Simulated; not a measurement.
# Si8Li4Ca4, a composed functional: a self-consistent calculation at fixed positions

Program: an electronic-structure code (development build), plane waves with its own PAW datasets. The cell is a known structure type with other elements put in, at an estimated volume, with no exact symmetry. It was generated, and needn't be a real material.

## Input

Lengths are in Å, energies in eV and positions fractional. Keys for the starting density, mixing and convergence are left out.

```yaml
crystal:
  lattice:
    - [7.88618541, -0.04373416, 0.00225372]
    - [-0.02082598, 3.72029142, -0.00935893]
    - [0.00301859, -0.02632765, 10.61335862]
  atoms:
    - { symbol: Si, position: [0.225757, 0.240614, 0.432781] }
    - { symbol: Si, position: [0.271698, 0.747379, 0.931625] }
    - { symbol: Si, position: [0.728281, 0.242408, 0.063382] }
    - { symbol: Si, position: [0.770254, 0.739518, 0.562426] }
    - { symbol: Li, position: [0.994349, 0.259017, 0.616345] }
    - { symbol: Li, position: [0.512961, 0.744591, 0.110542] }
    - { symbol: Li, position: [0.492814, 0.240344, 0.884779] }
    - { symbol: Li, position: [0.007527, 0.757456, 0.388705] }
    - { symbol: Si, position: [0.662438, 0.243517, 0.669611] }
    - { symbol: Si, position: [0.835055, 0.725033, 0.170662] }
    - { symbol: Si, position: [0.164092, 0.262828, 0.828571] }
    - { symbol: Si, position: [0.333324, 0.748989, 0.326834] }
    - { symbol: Ca, position: [0.133592, 0.247459, 0.133444] }
    - { symbol: Ca, position: [0.366841, 0.744005, 0.643182] }
    - { symbol: Ca, position: [0.624969, 0.25542, 0.362626] }
    - { symbol: Ca, position: [0.859981, 0.748278, 0.864175] }
kpoints:
  mp_grid: { grid: [3, 5, 2], shift: [0.5, 0.5, 0.5] }
magnetization:
  spin_polarized: false
scf:
  occupations: { method: fermi_dirac }
  lower_state_search: "off"
hamiltonian:
  pseudopotentials: { kind: paw }
  xc: { exchange: pbe, correlation: vwn5 }
basis:
  ecutwfc: 420
```

## Result

- Free energy: -13390.4517 eV per cell, -836.9032 eV per atom (its zero depends on the PAW datasets)
- Energy extrapolated to zero smearing: -13390.3608 eV per cell
- Valence electrons: 84
- k-points at the start of the run: 15
- Spin: not polarised

Electrons near each atom are the smooth valence density's integral over a sphere (radii in Å: Si 1.40, Li 1.40, Ca 1.40). The spheres may overlap, only waves up to 11 Å⁻¹ are summed, and the values aren't ionic charges.

| Atom | Electrons |
|---|---|
| Si 1 | 3.50 |
| Si 2 | 3.54 |
| Si 3 | 3.53 |
| Si 4 | 3.50 |
| Li 5 | 2.84 |
| Li 6 | 2.87 |
| Li 7 | 2.87 |
| Li 8 | 2.87 |
| Si 9 | 3.51 |
| Si 10 | 3.50 |
| Si 11 | 3.54 |
| Si 12 | 3.51 |
| Ca 13 | 8.49 |
| Ca 14 | 8.49 |
| Ca 15 | 8.49 |
| Ca 16 | 8.49 |

Long-wave Fourier components of the smooth valence density, as its integral over the cell times exp(-iG·r), in electrons:

| h k l | d, Å | Re | Im |
|---|---|---|---|
| 0 0 1 | 10.613 | 0.52 | 0.42 |
| 1 0 0 | 7.886 | -0.61 | -0.04 |
| 1 0 1 | 6.331 | 8.34 | 0.05 |
| 1 0 -1 | 6.328 | 8.39 | 0.28 |
| 0 0 2 | 5.307 | -2.02 | 0.23 |
| 1 0 2 | 4.404 | -6.74 | 0.07 |
| 1 0 -2 | 4.402 | 8.22 | 1.08 |
| 2 0 0 | 3.943 | -5.48 | -0.48 |
| 0 1 0 | 3.720 | -0.74 | -0.02 |
| 2 0 1 | 3.697 | -16.6 | -0.62 |
| 2 0 -1 | 3.695 | 14.8 | 0.88 |
| 0 0 3 | 3.538 | 0.71 | -0.99 |
| 0 1 -1 | 3.516 | 10.6 | 0.20 |
| 0 1 1 | 3.505 | -10.1 | 0.01 |

This state isn't known to be the ground state.
